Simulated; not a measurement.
# Lu4Cu4, r2SCAN: a self-consistent calculation at fixed positions

Program: an electronic-structure code (development build), plane waves with its own PAW datasets. The cell is a known structure type with other elements put in, then strained and with its atoms displaced. It was generated, and needn't be a real material.

## Input

Lengths are in Å, energies in eV and positions fractional. Keys for the starting density, mixing and convergence are left out.

```yaml
crystal:
  lattice:
    - [7.12992, 0.22138, -0.061746]
    - [0.130402, 4.036667, -0.038364]
    - [-0.053795, -0.056743, 5.990298]
  atoms:
    - { symbol: Lu, position: [0.137409, 0.202622, 0.186549] }
    - { symbol: Lu, position: [0.345477, 0.723982, 0.620704] }
    - { symbol: Lu, position: [0.659418, 0.211151, 0.360474] }
    - { symbol: Lu, position: [0.809443, 0.756247, 0.843287] }
    - { symbol: Cu, position: [0.039272, 0.287802, 0.600311] }
    - { symbol: Cu, position: [0.451015, 0.761938, 0.087051] }
    - { symbol: Cu, position: [0.541662, 0.260647, 0.874107] }
    - { symbol: Cu, position: [0.953397, 0.723549, 0.408236] }
kpoints:
  mp_grid: { grid: [3, 5, 3], shift: [0.0, 0.0, 0.5] }
magnetization:
  spin_polarized: false
scf:
  occupations: { method: fermi_dirac }
  lower_state_search: "off"
hamiltonian:
  pseudopotentials: { kind: paw }
  xc: r2scan
basis:
  ecutwfc: 500
```

## Result

- Free energy: -85500.5948 eV per cell, -10687.5743 eV per atom (its zero depends on the PAW datasets)
- Energy extrapolated to zero smearing: -85500.4862 eV per cell
- Valence electrons: 176
- k-points at the start of the run: 23
- Spin: not polarised

Electrons near each atom are the smooth valence density's integral over a sphere (radii in Å: Lu 1.40, Cu 1.40). The spheres may overlap, only waves up to 11 Å⁻¹ are summed, and the values aren't ionic charges.

| Atom | Electrons |
|---|---|
| Lu 1 | 22.81 |
| Lu 2 | 22.77 |
| Lu 3 | 22.77 |
| Lu 4 | 22.77 |
| Cu 5 | 18.78 |
| Cu 6 | 18.57 |
| Cu 7 | 18.65 |
| Cu 8 | 18.84 |

Long-wave Fourier components of the smooth valence density, as the integral over the cell of the density times exp(-iG·r), in electrons:

| h k l | d, Å | Re | Im |
|---|---|---|---|
| 1 0 0 | 7.118 | -1.92 | 4.34 |
| 0 0 1 | 5.989 | -11.1 | 0.38 |
| 1 0 -1 | 4.621 | -20.7 | 11.8 |
| 1 0 1 | 4.545 | -32.8 | -4.20 |
| 0 1 0 | 4.030 | 1.74 | 1.40 |
| 1 1 0 | 3.606 | -2.96 | -2.88 |
| 2 0 0 | 3.559 | 21.8 | -2.91 |
| 1 -1 0 | 3.416 | -3.15 | 7.43 |
| 0 1 -1 | 3.372 | 28.5 | 15.1 |
| 0 1 1 | 3.316 | -14.1 | -8.55 |
| 1 1 -1 | 3.123 | -7.20 | -5.72 |
| 2 0 -1 | 3.082 | 30.3 | 2.23 |
| 1 1 1 | 3.056 | -21.2 | -9.42 |
| 2 0 1 | 3.037 | -30.8 | -3.96 |

This state isn't known to be the ground state.
